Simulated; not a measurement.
# Al8O12, PBE: a self-consistent calculation at fixed positions

Program: an electronic-structure code (development build), plane waves with its own PAW datasets. The cell is disordered. It was generated, and needn't be a real material.

## Input

Lengths are in Å, energies in eV and positions fractional. Keys for the starting density, mixing and convergence are left out.

```yaml
crystal:
  lattice:
    - [5.973573, -0.42403, 0.832344]
    - [-1.024061, 4.9087, 0.571336]
    - [-0.526379, 0.790142, 6.375235]
  atoms:
    - { symbol: Al, position: [0.121256, 0.833274, 0.725486] }
    - { symbol: Al, position: [0.688862, 0.577971, 0.86324] }
    - { symbol: Al, position: [0.391013, 0.172764, 0.109648] }
    - { symbol: Al, position: [0.163673, 0.441068, 0.328498] }
    - { symbol: Al, position: [0.830603, 0.621762, 0.407746] }
    - { symbol: Al, position: [0.527944, 0.852096, 0.430958] }
    - { symbol: Al, position: [0.947027, 0.333793, 0.723326] }
    - { symbol: Al, position: [0.79958, 0.280981, 0.182877] }
    - { symbol: O, position: [0.427601, 0.79455, 0.944118] }
    - { symbol: O, position: [0.347455, 0.146897, 0.441168] }
    - { symbol: O, position: [0.180907, 0.832723, 0.398601] }
    - { symbol: O, position: [0.685977, 0.014817, 0.980129] }
    - { symbol: O, position: [0.940173, 0.020344, 0.483009] }
    - { symbol: O, position: [0.712322, 0.980574, 0.675526] }
    - { symbol: O, position: [0.375219, 0.614131, 0.747504] }
    - { symbol: O, position: [0.897642, 0.862908, 0.087144] }
    - { symbol: O, position: [0.343317, 0.370122, 0.601815] }
    - { symbol: O, position: [0.59129, 0.258703, 0.61461] }
    - { symbol: O, position: [0.122141, 0.429455, 0.985609] }
    - { symbol: O, position: [0.128324, 0.106497, 0.920792] }
kpoints:
  mp_grid: { grid: [3, 4, 3], shift: [0.5, 0.0, 0.0] }
magnetization:
  spin_polarized: false
scf:
  occupations: { method: fermi_dirac }
  lower_state_search: "off"
hamiltonian:
  pseudopotentials: { kind: paw }
  xc: pbe
basis:
  ecutwfc: 420
```

## Result

- Free energy: -11075.9794 eV per cell, -553.7990 eV per atom (its zero depends on the PAW datasets)
- Energy extrapolated to zero smearing: -11075.8682 eV per cell
- Valence electrons: 96
- k-points at the start of the run: 19
- Spin: not polarised

Electrons near each atom are the smooth valence density's integral over a sphere (radii in Å: Al 1.40, O 0.95). The spheres may overlap, only waves up to 11 Å⁻¹ are summed, and the values aren't ionic charges.

| Atom | Electrons |
|---|---|
| Al 1 | 2.48 |
| Al 2 | 2.53 |
| Al 3 | 2.34 |
| Al 4 | 2.53 |
| Al 5 | 2.77 |
| Al 6 | 2.67 |
| Al 7 | 2.71 |
| Al 8 | 2.61 |
| O 9 | 5.51 |
| O 10 | 5.73 |
| O 11 | 5.74 |
| O 12 | 5.58 |
| O 13 | 5.65 |
| O 14 | 5.65 |
| O 15 | 5.69 |
| O 16 | 5.52 |
| O 17 | 5.61 |
| O 18 | 5.56 |
| O 19 | 5.65 |
| O 20 | 5.66 |

Long-wave Fourier components of the smooth valence density, as its integral over the cell times exp(-iG·r), in electrons:

| h k l | d, Å | Re | Im |
|---|---|---|---|
| 0 0 1 | 6.202 | -1.89 | 13.0 |
| 1 0 0 | 5.809 | -1.86 | -7.21 |
| 0 1 0 | 4.703 | 15.1 | -2.58 |
| 1 0 1 | 4.511 | 5.04 | -6.87 |
| 0 1 1 | 4.352 | 2.22 | 3.62 |
| 1 -1 0 | 4.271 | 5.71 | 9.96 |
| 1 0 -1 | 4.012 | 5.44 | 13.4 |
| 1 -1 -1 | 3.810 | 8.89 | 14.0 |
| 0 1 -1 | 3.340 | -4.32 | 10.9 |
| 1 -1 1 | 3.284 | -14.9 | 14.7 |
| 1 1 0 | 3.247 | 3.46 | 13.1 |
| 1 1 1 | 3.228 | -10.7 | -3.64 |
| 0 0 2 | 3.101 | 19.3 | 1.29 |
| 0 1 2 | 2.983 | 4.91 | 0.09 |

This state isn't known to be the ground state.
